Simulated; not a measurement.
# AuSK3, HSE06: a self-consistent calculation at fixed positions

Program: an electronic-structure code (development build), plane waves with its own PAW datasets. The cell is a known structure type with other elements put in, at an estimated volume. It was generated, and needn't be a real material.

## Input

Lengths are in Å, energies in eV and positions fractional. Keys for the starting density, mixing and convergence are left out.

```yaml
crystal:
  lattice:
    - [5.424099, 0.0, 0.0]
    - [0.0, 5.424099, 0.0]
    - [0.0, 0.0, 5.424099]
  atoms:
    - { symbol: Au, position: [0.0, 0.0, 0.0] }
    - { symbol: S, position: [0.5, 0.5, 0.5] }
    - { symbol: K, position: [0.5, 0.5, 0.0] }
    - { symbol: K, position: [0.0, 0.5, 0.5] }
    - { symbol: K, position: [0.5, 0.0, 0.5] }
kpoints:
  mp_grid: { grid: [2, 2, 2], shift: [0, 0, 0] }
magnetization:
  spin_polarized: false
scf:
  occupations: { method: gaussian, width: 0.0117 }
hamiltonian:
  pseudopotentials: { kind: paw }
  xc: hse06
basis:
  ecutwfc: 420
```

## Result

The hybrid ran on the mesh above. Its free energy and density were then corrected to a 4×4×4 mesh, by adding the change that a PBE run showed between the two meshes.

- Free energy: -18673.1294 eV per cell, -3734.6259 eV per atom (its zero depends on the PAW datasets)
- Valence electrons: 52
- k-points at the start of the run: 4
- Spin: not polarised

Electrons near each atom are the smooth valence density's integral over a sphere (radii in Å: Au 1.40, S 1.32, K 1.40). The spheres may overlap, only waves up to 11 Å⁻¹ are summed, and the values aren't ionic charges.

| Atom | Electrons |
|---|---|
| Au 1 | 17.79 |
| S 2 | 5.54 |
| K 3 | 7.95 |
| K 4 | 7.95 |
| K 5 | 7.95 |

Long-wave Fourier components of the smooth valence density, as its integral over the cell times exp(-iG·r), in electrons:

| h k l | d, Å | Re | Im |
|---|---|---|---|
| 0 0 1 | 5.424 | 4.06 | 0.00 |
| 0 1 0 | 5.424 | 4.06 | 0.00 |
| 1 0 0 | 5.424 | 4.06 | 0.00 |
| 0 1 1 | 3.835 | 12.1 | 0.00 |
| 0 1 -1 | 3.835 | 12.1 | 0.00 |
| 1 0 1 | 3.835 | 12.1 | 0.00 |
| 1 0 -1 | 3.835 | 12.1 | 0.00 |
| 1 1 0 | 3.835 | 12.1 | 0.00 |
| 1 -1 0 | 3.835 | 12.1 | 0.00 |
| 1 1 1 | 3.132 | 25.1 | 0.00 |
| 1 1 -1 | 3.132 | 25.1 | 0.00 |
| 1 -1 1 | 3.132 | 25.1 | 0.00 |
| 1 -1 -1 | 3.132 | 25.1 | 0.00 |
| 0 0 2 | 2.712 | 26.7 | 0.00 |

This state isn't known to be the ground state.
